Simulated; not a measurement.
# F9CrNb, r2SCAN: a self-consistent calculation at fixed positions

Program: an electronic-structure code (development build), plane waves with its own PAW datasets. The system is an isolated atom, molecule or cluster in a periodic box.

## Input

Lengths are in Å, energies in eV and positions fractional. Keys for the starting density, mixing and convergence are left out.

```yaml
crystal:
  lattice:
    - [16.845365, 0.0, 0.0]
    - [0.0, 16.845365, 0.0]
    - [0.0, 0.0, 16.845365]
  atoms:
    - { symbol: F, position: [0.337650154, 0.5, 0.5] }
    - { symbol: F, position: [0.418825077, 0.581174923, 0.390359442] }
    - { symbol: F, position: [0.585167132, 0.414832868, 0.644157029] }
    - { symbol: Cr, position: [0.585167132, 0.414832868, 0.5], spin: 3 }
    - { symbol: F, position: [0.5, 0.329665736, 0.5] }
    - { symbol: F, position: [0.670334264, 0.5, 0.5] }
    - { symbol: F, position: [0.5, 0.5, 0.5] }
    - { symbol: F, position: [0.585167132, 0.414832868, 0.355842971] }
    - { symbol: F, position: [0.418825077, 0.581174923, 0.609640558] }
    - { symbol: Nb, position: [0.418825077, 0.581174923, 0.5], spin: 1 }
    - { symbol: F, position: [0.5, 0.662349846, 0.5] }
kpoints:
  mp_grid: { grid: [1, 1, 1], shift: [0.0, 0.0, 0.0] }
magnetization:
  spin_polarized: true
scf:
  occupations: { method: gaussian, width: 0.0369 }
hamiltonian:
  pseudopotentials: { kind: paw }
  xc: r2scan
basis:
  ecutwfc: 500
```

## Result

- Free energy: -15231.5685 eV per cell, -1384.6880 eV per atom (its zero depends on the PAW datasets)
- Energy extrapolated to zero smearing: -15231.5674 eV per cell
- Valence electrons: 90
- k-points at the start of the run: 1 (the crystal's symmetry wasn't imposed)
- Spin: collinear
- Total spin moment of the cell: about 2.0 μB

Electrons near each atom are the smooth valence density's integral over a sphere (radii in Å: F 0.96, Cr 1.40, Nb 1.40). The spheres may overlap, only waves up to 11 Å⁻¹ are summed, and the values aren't ionic charges. The spin moments are the program's own, from other spheres that don't overlap.

| Atom | Electrons | Spin moment, μB |
|---|---|---|
| F 1 | 6.69 | 0.00 |
| F 2 | 6.74 | 0.00 |
| F 3 | 6.47 | -0.42 |
| Cr 4 | 12.63 | 2.50 |
| F 5 | 6.60 | -0.05 |
| F 6 | 6.60 | -0.05 |
| F 7 | 6.75 | 0.00 |
| F 8 | 6.47 | -0.42 |
| F 9 | 6.74 | 0.00 |
| Nb 10 | 12.02 | 0.00 |
| F 11 | 6.69 | 0.00 |

Long-wave Fourier components of the smooth valence density, as its integral over the cell times exp(-iG·r), in electrons:

| h k l | d, Å | Re | Im |
|---|---|---|---|
| 0 0 1 | 16.845 | -80.1 | 0.00 |
| 0 1 0 | 16.845 | -74.7 | -1.61 |
| 1 0 0 | 16.845 | -74.7 | 1.61 |
| 0 1 1 | 11.912 | 66.3 | 0.41 |
| 0 1 -1 | 11.912 | 66.3 | 0.41 |
| 1 0 1 | 11.912 | 66.3 | -0.41 |
| 1 0 -1 | 11.912 | 66.3 | -0.41 |
| 1 1 0 | 11.912 | 73.6 | 0.00 |
| 1 -1 0 | 11.912 | 47.8 | -2.53 |
| 1 1 1 | 9.726 | -64.1 | 0.00 |
| 1 1 -1 | 9.726 | -64.1 | 0.00 |
| 1 -1 1 | 9.726 | -42.9 | 0.54 |
| 1 -1 -1 | 9.726 | -42.9 | 0.54 |
| 0 0 2 | 8.423 | 57.3 | 0.00 |

This state isn't known to be the ground state.
